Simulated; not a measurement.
# Cs3Hg3N9O18, r2SCAN: a self-consistent calculation at fixed positions

Program: an electronic-structure code (development build), plane waves with its own PAW datasets. The cell is a slab in vacuum. It was generated, and needn't be a real material.

## Input

Lengths are in Å, energies in eV and positions fractional. Keys for the starting density, mixing and convergence are left out.

```yaml
crystal:
  lattice:
    - [5.156558, 0.0, 0.0]
    - [-0.074603, -5.308011, 0.0]
    - [0.0, 0.0, 31.63531935]
  atoms:
    - { symbol: Cs, position: [0.037306, 0.964539, 0.35355315] }
    - { symbol: Cs, position: [0.049981, 0.901843, 0.52273154] }
    - { symbol: Cs, position: [0.081663, 0.861702, 0.69342495] }
    - { symbol: Hg, position: [0.498425, 0.496247, 0.2713142] }
    - { symbol: Hg, position: [0.530486, 0.43611, 0.4410397] }
    - { symbol: Hg, position: [0.564868, 0.38363, 0.60701692] }
    - { symbol: "N", position: [0.500763, 0.982986, 0.26868703] }
    - { symbol: "N", position: [0.538916, 0.924639, 0.44041187] }
    - { symbol: "N", position: [0.559639, 0.874456, 0.60673439] }
    - { symbol: "N", position: [0.012647, 0.505545, 0.26888809] }
    - { symbol: "N", position: [0.02981, 0.434624, 0.44061592] }
    - { symbol: "N", position: [0.054965, 0.398046, 0.60845345] }
    - { symbol: "N", position: [0.495433, 0.46657, 0.35307555] }
    - { symbol: "N", position: [0.531267, 0.41087, 0.51948028] }
    - { symbol: "N", position: [0.568551, 0.369566, 0.68886945] }
    - { symbol: O, position: [0.24212, 0.008068, 0.26874458] }
    - { symbol: O, position: [0.259377, 0.956032, 0.43728244] }
    - { symbol: O, position: [0.295557, 0.869709, 0.60754982] }
    - { symbol: O, position: [0.770337, 0.970441, 0.27263488] }
    - { symbol: O, position: [0.79239, 0.944092, 0.43741473] }
    - { symbol: O, position: [0.828371, 0.876403, 0.60615813] }
    - { symbol: O, position: [0.991221, 0.449403, 0.39457957] }
    - { symbol: O, position: [0.058373, 0.410869, 0.56164203] }
    - { symbol: O, position: [0.089179, 0.344665, 0.73131297] }
    - { symbol: O, position: [0.019711, 0.480793, 0.31547752] }
    - { symbol: O, position: [0.024897, 0.430255, 0.48353181] }
    - { symbol: O, position: [0.053502, 0.370793, 0.65195083] }
    - { symbol: O, position: [0.514448, 0.195006, 0.34948122] }
    - { symbol: O, position: [0.515356, 0.14758, 0.52347896] }
    - { symbol: O, position: [0.582866, 0.089285, 0.69264241] }
    - { symbol: O, position: [0.529678, 0.719711, 0.35729471] }
    - { symbol: O, position: [0.564154, 0.685473, 0.52048107] }
    - { symbol: O, position: [0.570853, 0.614362, 0.69390853] }
kpoints:
  mp_grid: { grid: [4, 4, 1], shift: [0.5, 0.0, 0.0] }
magnetization:
  spin_polarized: false
scf:
  occupations: { method: fermi_dirac }
  lower_state_search: "off"
hamiltonian:
  pseudopotentials: { kind: paw }
  xc: r2scan
efield:
  axis: 3
  dipole_correction: true
basis:
  ecutwfc: 500
```

## Result

- Free energy: -72162.0812 eV per cell, -2186.7297 eV per atom (its zero depends on the PAW datasets)
- Energy extrapolated to zero smearing: -72161.4797 eV per cell
- Valence electrons: 240
- k-points at the start of the run: 8
- Spin: not polarised

Electrons near each atom are the smooth valence density's integral over a sphere (radii in Å: Cs 1.40, Hg 1.40, N 1.02, O 0.95). The spheres may overlap, only waves up to 11 Å⁻¹ are summed, and the values aren't ionic charges.

| Atom | Electrons |
|---|---|
| Cs 1 | 6.76 |
| Cs 2 | 6.76 |
| Cs 3 | 6.73 |
| Hg 4 | 18.45 |
| Hg 5 | 18.48 |
| Hg 6 | 18.49 |
| N 7 | 5.21 |
| N 8 | 5.21 |
| N 9 | 5.19 |
| N 10 | 4.51 |
| N 11 | 5.06 |
| N 12 | 4.98 |
| N 13 | 5.07 |
| N 14 | 4.96 |
| N 15 | 5.07 |
| O 16 | 5.63 |
| O 17 | 5.52 |
| O 18 | 5.63 |
| O 19 | 5.55 |
| O 20 | 5.73 |
| O 21 | 5.59 |
| O 22 | 5.49 |
| O 23 | 5.50 |
| O 24 | 5.26 |
| O 25 | 5.54 |
| O 26 | 5.66 |
| O 27 | 5.58 |
| O 28 | 5.53 |
| O 29 | 5.59 |
| O 30 | 5.45 |
| O 31 | 5.65 |
| O 32 | 5.52 |
| O 33 | 5.71 |

Long-wave Fourier components of the smooth valence density, as the integral over the cell of the density times exp(-iG·r), in electrons:

| h k l | d, Å | Re | Im |
|---|---|---|---|
| 0 0 1 | 31.635 | -150 | -20.4 |
| 0 0 2 | 15.818 | -2.42 | -0.31 |
| 0 0 3 | 10.545 | 45.2 | 22.6 |
| 0 0 4 | 7.909 | 4.74 | 1.33 |
| 0 0 5 | 6.327 | -16.5 | -37.9 |
| 0 1 0 | 5.308 | -37.3 | -16.4 |
| 0 0 6 | 5.273 | -28.3 | 31.6 |
| 0 1 1 | 5.235 | 30.4 | 16.4 |
| 0 1 -1 | 5.235 | 16.6 | 6.03 |
| 1 0 0 | 5.156 | -40.0 | 6.38 |
| 1 0 1 | 5.089 | 22.2 | 5.64 |
| 1 0 -1 | 5.089 | 27.1 | -19.3 |
| 0 1 2 | 5.032 | -5.01 | -3.49 |
| 0 1 -2 | 5.032 | 4.08 | -0.17 |

This state isn't known to be the ground state.
